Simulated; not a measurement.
# MnSe2, r2SCAN: a self-consistent calculation at fixed positions

Program: an electronic-structure code (development build), plane waves with its own PAW datasets. The system is an isolated atom, molecule or cluster in a periodic box.

## Input

Lengths are in Å, energies in eV and positions fractional. Keys for the starting density, mixing and convergence are left out.

```yaml
crystal:
  lattice:
    - [15.457323, 0.0, 0.0]
    - [0.0, 15.457323, 0.0]
    - [0.0, 0.0, 15.457323]
  atoms:
    - { symbol: Mn, position: [0.5, 0.5, 0.5] }
    - { symbol: Se, position: [0.5, 0.579398673, 0.364984891] }
    - { symbol: Se, position: [0.5, 0.579398673, 0.635015109] }
kpoints:
  mp_grid: { grid: [1, 1, 1], shift: [0.0, 0.0, 0.0] }
magnetization:
  spin_polarized: false
scf:
  occupations: { method: gaussian, width: 0.0125 }
  lower_state_search: "off"
hamiltonian:
  pseudopotentials: { kind: paw }
  xc: r2scan
basis:
  ecutwfc: 500
```

## Result

- Free energy: -14854.0379 eV per cell, -4951.3460 eV per atom (its zero depends on the PAW datasets)
- Energy extrapolated to zero smearing: -14854.0343 eV per cell
- Valence electrons: 47
- k-points at the start of the run: 1
- Spin: not polarised

Electrons near each atom are the smooth valence density's integral over a sphere (radii in Å: Mn 1.40, Se 1.40). The spheres may overlap, only waves up to 11 Å⁻¹ are summed, and the values aren't ionic charges.

| Atom | Electrons |
|---|---|
| Mn 1 | 13.92 |
| Se 2 | 14.73 |
| Se 3 | 14.73 |

Long-wave Fourier components of the smooth valence density, as its integral over the cell times exp(-iG·r), in electrons:

| h k l | d, Å | Re | Im |
|---|---|---|---|
| 0 0 1 | 15.457 | -35.5 | 0.00 |
| 0 1 0 | 15.457 | -42.3 | 15.2 |
| 1 0 0 | 15.457 | -46.2 | 0.00 |
| 0 1 1 | 10.930 | 32.3 | -9.98 |
| 0 1 -1 | 10.930 | 32.3 | -9.98 |
| 1 0 1 | 10.930 | 34.8 | 0.00 |
| 1 0 -1 | 10.930 | 34.8 | 0.00 |
| 1 1 0 | 10.930 | 41.6 | -15.0 |
| 1 -1 0 | 10.930 | 41.6 | 15.0 |
| 1 1 1 | 8.924 | -31.8 | 9.79 |
| 1 1 -1 | 8.924 | -31.8 | 9.79 |
| 1 -1 1 | 8.924 | -31.8 | -9.79 |
| 1 -1 -1 | 8.924 | -31.8 | -9.79 |
| 0 0 2 | 7.729 | 10.0 | 0.00 |

This state isn't known to be the ground state.
